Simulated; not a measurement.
# I2O6Li2, PBE: a self-consistent calculation at fixed positions

Program: an electronic-structure code (development build), plane waves with its own PAW datasets. The cell is strained, with displaced atoms. It was generated, and needn't be a real material.

## Input

Lengths are in Å, energies in eV and positions fractional. Keys for the starting density, mixing and convergence are left out.

```yaml
crystal:
  lattice:
    - [2.730848, 4.746026, -6.9e-05]
    - [-2.720809, 4.74023, 0.004767]
    - [-0.004565, 0.002561, 5.153808]
  atoms:
    - { symbol: I, position: [0.329202, 0.346863, 0.249707] }
    - { symbol: I, position: [0.657901, 0.676126, 0.754693] }
    - { symbol: O, position: [0.334836, 0.670068, 0.991083] }
    - { symbol: O, position: [0.329055, 0.004128, 0.488908] }
    - { symbol: O, position: [0.995874, 0.331269, 0.003274] }
    - { symbol: O, position: [0.662864, 0.336333, 0.491827] }
    - { symbol: O, position: [0.673488, 0.99557, 0.991173] }
    - { symbol: O, position: [0.989835, 0.676004, 0.49526] }
    - { symbol: Li, position: [0.982764, 0.001336, 0.238456] }
    - { symbol: Li, position: [0.980233, 0.006517, 0.751205] }
kpoints:
  mp_grid: { grid: [4, 4, 4], shift: [0.5, 0.5, 0.0] }
magnetization:
  spin_polarized: false
scf:
  occupations: { method: fermi_dirac }
  lower_state_search: "off"
hamiltonian:
  pseudopotentials: { kind: paw }
  xc: pbe
basis:
  ecutwfc: 420
```

## Result

- Free energy: -18830.8007 eV per cell, -1883.0801 eV per atom (its zero depends on the PAW datasets)
- Energy extrapolated to zero smearing: -18830.7917 eV per cell
- Valence electrons: 76
- k-points at the start of the run: 32
- Spin: not polarised

Electrons near each atom are the smooth valence density's integral over a sphere (radii in Å: I 1.40, O 0.95, Li 1.40). The spheres may overlap, only waves up to 11 Å⁻¹ are summed, and the values aren't ionic charges.

| Atom | Electrons |
|---|---|
| I 1 | 14.73 |
| I 2 | 14.76 |
| O 3 | 5.55 |
| O 4 | 5.51 |
| O 5 | 5.52 |
| O 6 | 5.53 |
| O 7 | 5.55 |
| O 8 | 5.53 |
| Li 9 | 2.96 |
| Li 10 | 2.95 |

Long-wave Fourier components of the smooth valence density, as the integral over the cell of the density times exp(-iG·r), in electrons:

| h k l | d, Å | Re | Im |
|---|---|---|---|
| 0 0 1 | 5.154 | 0.60 | -0.34 |
| 1 1 0 | 4.743 | -7.63 | 0.59 |
| 1 0 0 | 4.731 | -8.62 | 0.49 |
| 0 1 0 | 4.722 | -8.34 | 1.06 |
| 1 1 1 | 3.492 | 18.9 | -0.89 |
| 1 1 -1 | 3.488 | -18.5 | -0.06 |
| 1 0 -1 | 3.487 | 18.9 | 1.28 |
| 0 1 1 | 3.485 | -19.0 | 1.76 |
| 1 0 1 | 3.483 | -18.6 | -0.64 |
| 0 1 -1 | 3.478 | 19.0 | -1.05 |
| 2 1 0 | 2.738 | 8.58 | 0.69 |
| 1 2 0 | 2.733 | 8.74 | -1.46 |
| 1 -1 0 | 2.726 | 10.0 | 2.21 |
| 0 0 2 | 2.577 | 2.94 | 2.17 |

This state isn't known to be the ground state.
